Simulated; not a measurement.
# Se2LaCs, r2SCAN: a self-consistent calculation at fixed positions

Program: an electronic-structure code (development build), plane waves with its own PAW datasets. The cell is a known structure type with other elements put in, then strained and with its atoms displaced. It was generated, and needn't be a real material.

## Input

Lengths are in Å, energies in eV and positions fractional. Keys for the starting density, mixing and convergence are left out.

```yaml
crystal:
  lattice:
    - [4.602663, -0.068255, -0.064819]
    - [-2.360442, 3.97691, 0.072965]
    - [-0.0762, -2.544997, 8.173364]
  atoms:
    - { symbol: Se, position: [0.175937, 0.470617, 0.68364] }
    - { symbol: Se, position: [0.781613, 0.602901, 0.300752] }
    - { symbol: La, position: [0.553408, 0.05522, 0.493474] }
    - { symbol: Cs, position: [0.095746, 0.004086, 0.030994] }
kpoints:
  mp_grid: { grid: [5, 5, 3], shift: [0.5, 0.5, 0.5] }
magnetization:
  spin_polarized: false
scf:
  occupations: { method: fermi_dirac, width: 0.0461 }
  lower_state_search: "off"
hamiltonian:
  pseudopotentials: { kind: paw }
  xc: r2scan
basis:
  ecutwfc: 500
```

## Result

- Free energy: -22914.5126 eV per cell, -5728.6282 eV per atom (its zero depends on the PAW datasets)
- Energy extrapolated to zero smearing: -22914.5126 eV per cell
- Valence electrons: 52
- k-points at the start of the run: 38
- Spin: not polarised

Electrons near each atom are the smooth valence density's integral over a sphere (radii in Å: Se 1.40, La 1.40, Cs 1.40). The spheres may overlap, only waves up to 11 Å⁻¹ are summed, and the values aren't ionic charges.

| Atom | Electrons |
|---|---|
| Se 1 | 15.12 |
| Se 2 | 15.13 |
| La 3 | 8.16 |
| Cs 4 | 6.71 |

Long-wave Fourier components of the smooth valence density, as its integral over the cell times exp(-iG·r), in electrons:

| h k l | d, Å | Re | Im |
|---|---|---|---|
| 0 0 1 | 8.197 | -12.8 | -2.35 |
| 0 0 2 | 4.098 | -8.77 | -3.19 |
| 1 -1 0 | 3.994 | 0.15 | -1.85 |
| 0 1 -1 | 3.879 | -1.91 | 3.20 |
| 1 0 0 | 3.866 | 6.67 | 0.45 |
| 1 -1 1 | 3.787 | -13.4 | -12.5 |
| 0 1 0 | 3.775 | -12.8 | 3.27 |
| 1 0 -1 | 3.752 | -15.8 | -5.87 |
| 1 -1 -1 | 3.421 | 28.8 | 5.09 |
| 0 1 -2 | 3.288 | 28.4 | -7.83 |
| 1 0 1 | 3.287 | 24.3 | -0.61 |
| 0 1 1 | 3.106 | 14.7 | -2.24 |
| 1 0 -2 | 3.088 | 8.02 | 1.37 |
| 1 -1 2 | 3.063 | 9.73 | 3.12 |

This state isn't known to be the ground state.
